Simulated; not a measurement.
# TlAlF4, PBEsol: a self-consistent calculation at fixed positions

Program: an electronic-structure code (development build), plane waves with its own PAW datasets. The cell matches entry 1010158 of the Crystallography Open Database, at 1.013 times its volume per atom.

## Input

Lengths are in Å, energies in eV and positions fractional. Keys for the starting density, mixing and convergence are left out.

```yaml
crystal:
  lattice:
    - [3.625953, 0.0, 0.0]
    - [0.0, 3.625953, 0.0]
    - [0.0, 0.0, 6.39815]
  atoms:
    - { symbol: Tl, position: [0.0, 0.0, 0.0] }
    - { symbol: Al, position: [0.5, 0.5, 0.5] }
    - { symbol: F, position: [0.5, 0.0, 0.5] }
    - { symbol: F, position: [0.0, 0.5, 0.5] }
    - { symbol: F, position: [0.5, 0.5, 0.215] }
    - { symbol: F, position: [0.5, 0.5, 0.785] }
kpoints:
  mp_grid: { grid: [5, 5, 3], shift: [0.5, 0.5, 0.5] }
magnetization:
  spin_polarized: false
scf:
  occupations: { method: fermi_dirac }
  lower_state_search: "off"
hamiltonian:
  pseudopotentials: { kind: paw }
  xc: pbesol
total_charge: -2
basis:
  ecutwfc: 420
```

## Result

- Free energy: -15010.2409 eV per cell, -2501.7068 eV per atom (its zero depends on the PAW datasets)
- Energy extrapolated to zero smearing: -15010.2069 eV per cell
- Valence electrons: 46
- k-points at the start of the run: 12
- Spin: not polarised

Electrons near each atom are the smooth valence density's integral over a sphere (radii in Å: Tl 1.40, Al 1.40, F 0.96). The spheres may overlap, only waves up to 11 Å⁻¹ are summed, and the values aren't ionic charges.

| Atom | Electrons |
|---|---|
| Tl 1 | 11.50 |
| Al 2 | 4.70 |
| F 3 | 6.86 |
| F 4 | 6.86 |
| F 5 | 6.78 |
| F 6 | 6.78 |

Long-wave Fourier components of the smooth valence density, as its integral over the cell times exp(-iG·r), in electrons:

| h k l | d, Å | Re | Im |
|---|---|---|---|
| 0 0 1 | 6.398 | -1.00 | 0.00 |
| 0 1 0 | 3.626 | -4.28 | 0.00 |
| 1 0 0 | 3.626 | -4.28 | 0.00 |
| 0 0 2 | 3.199 | 8.69 | 0.00 |
| 0 1 1 | 3.155 | 5.39 | 0.00 |
| 0 1 -1 | 3.155 | 5.39 | 0.00 |
| 1 0 1 | 3.155 | 5.39 | 0.00 |
| 1 0 -1 | 3.155 | 5.39 | 0.00 |
| 1 1 0 | 2.564 | 5.88 | 0.00 |
| 1 -1 0 | 2.564 | 5.88 | 0.00 |
| 0 1 2 | 2.399 | 13.7 | 0.00 |
| 0 1 -2 | 2.399 | 13.7 | 0.00 |
| 1 0 2 | 2.399 | 13.7 | 0.00 |
| 1 0 -2 | 2.399 | 13.7 | 0.00 |

This state isn't known to be the ground state.
